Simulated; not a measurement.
# DyO6C3H3, PBE: a self-consistent calculation at fixed positions

Program: an electronic-structure code (development build), plane waves with its own PAW datasets. The cell is strained, with displaced atoms. It was generated, and needn't be a real material.

## Input

Lengths are in Å, energies in eV and positions fractional. Keys for the starting density, mixing and convergence are left out.

```yaml
crystal:
  lattice:
    - [5.303064, 3.015921, 1.444891]
    - [-5.296745, 3.030504, 1.386802]
    - [0.015789, -5.967925, 1.237197]
  atoms:
    - { symbol: Dy, position: [0.069819, 0.068692, 0.052549] }
    - { symbol: O, position: [0.188272, 0.186624, 0.794409] }
    - { symbol: O, position: [0.78385, 0.169384, 0.174594] }
    - { symbol: O, position: [0.182369, 0.772731, 0.19422] }
    - { symbol: O, position: [0.483254, 0.483631, 0.730252] }
    - { symbol: O, position: [0.75641, 0.497055, 0.499611] }
    - { symbol: O, position: [0.474931, 0.739228, 0.484753] }
    - { symbol: C, position: [0.435064, 0.452908, 0.904011] }
    - { symbol: C, position: [0.902568, 0.43348, 0.435914] }
    - { symbol: C, position: [0.46193, 0.915058, 0.450068] }
    - { symbol: H, position: [0.678961, 0.689841, 0.188231] }
    - { symbol: H, position: [0.214113, 0.686434, 0.666942] }
    - { symbol: H, position: [0.7133, 0.219921, 0.703196] }
kpoints:
  mp_grid: { grid: [5, 5, 5], shift: [0.5, 0.0, 0.0] }
magnetization:
  spin_polarized: false
scf:
  occupations: { method: fermi_dirac }
  lower_state_search: "off"
hamiltonian:
  pseudopotentials: { kind: paw }
  xc: pbe
basis:
  ecutwfc: 420
```

## Result

- Free energy: -14808.5269 eV per cell, -1139.1175 eV per atom (its zero depends on the PAW datasets)
- Energy extrapolated to zero smearing: -14808.1094 eV per cell
- Valence electrons: 71
- k-points at the start of the run: 63
- Spin: not polarised

Electrons near each atom are the smooth valence density's integral over a sphere (radii in Å: Dy 1.40, O 0.95, C 1.06, H 0.66). The spheres may overlap, only waves up to 11 Å⁻¹ are summed, and the values aren't ionic charges.

| Atom | Electrons |
|---|---|
| Dy 1 | 17.68 |
| O 2 | 5.99 |
| O 3 | 6.00 |
| O 4 | 6.04 |
| O 5 | 5.92 |
| O 6 | 5.94 |
| O 7 | 6.02 |
| C 8 | 5.56 |
| C 9 | 5.60 |
| C 10 | 5.92 |
| H 11 | 0.92 |
| H 12 | 0.79 |
| H 13 | 0.82 |

Long-wave Fourier components of the smooth valence density, as its integral over the cell times exp(-iG·r), in electrons:

| h k l | d, Å | Re | Im |
|---|---|---|---|
| 1 -1 0 | 5.300 | 14.2 | 1.32 |
| 0 1 -1 | 5.222 | 14.5 | -1.94 |
| 1 0 -1 | 5.208 | 14.9 | -1.07 |
| 1 0 0 | 3.755 | 5.22 | -6.19 |
| 0 1 0 | 3.730 | 4.79 | -5.38 |
| 0 0 1 | 3.651 | 5.27 | -4.14 |
| 1 1 -1 | 3.075 | 14.4 | 9.39 |
| 1 -2 1 | 3.047 | 0.44 | -0.54 |
| 2 -1 -1 | 3.039 | -1.86 | -0.64 |
| 1 -1 1 | 3.023 | 17.5 | 12.3 |
| 1 1 -2 | 2.995 | -1.70 | -3.73 |
| 1 -1 -1 | 2.991 | 16.1 | -11.4 |
| 2 0 -1 | 2.667 | 4.38 | -16.0 |
| 2 -1 0 | 2.661 | 4.85 | -15.5 |

This state isn't known to be the ground state.
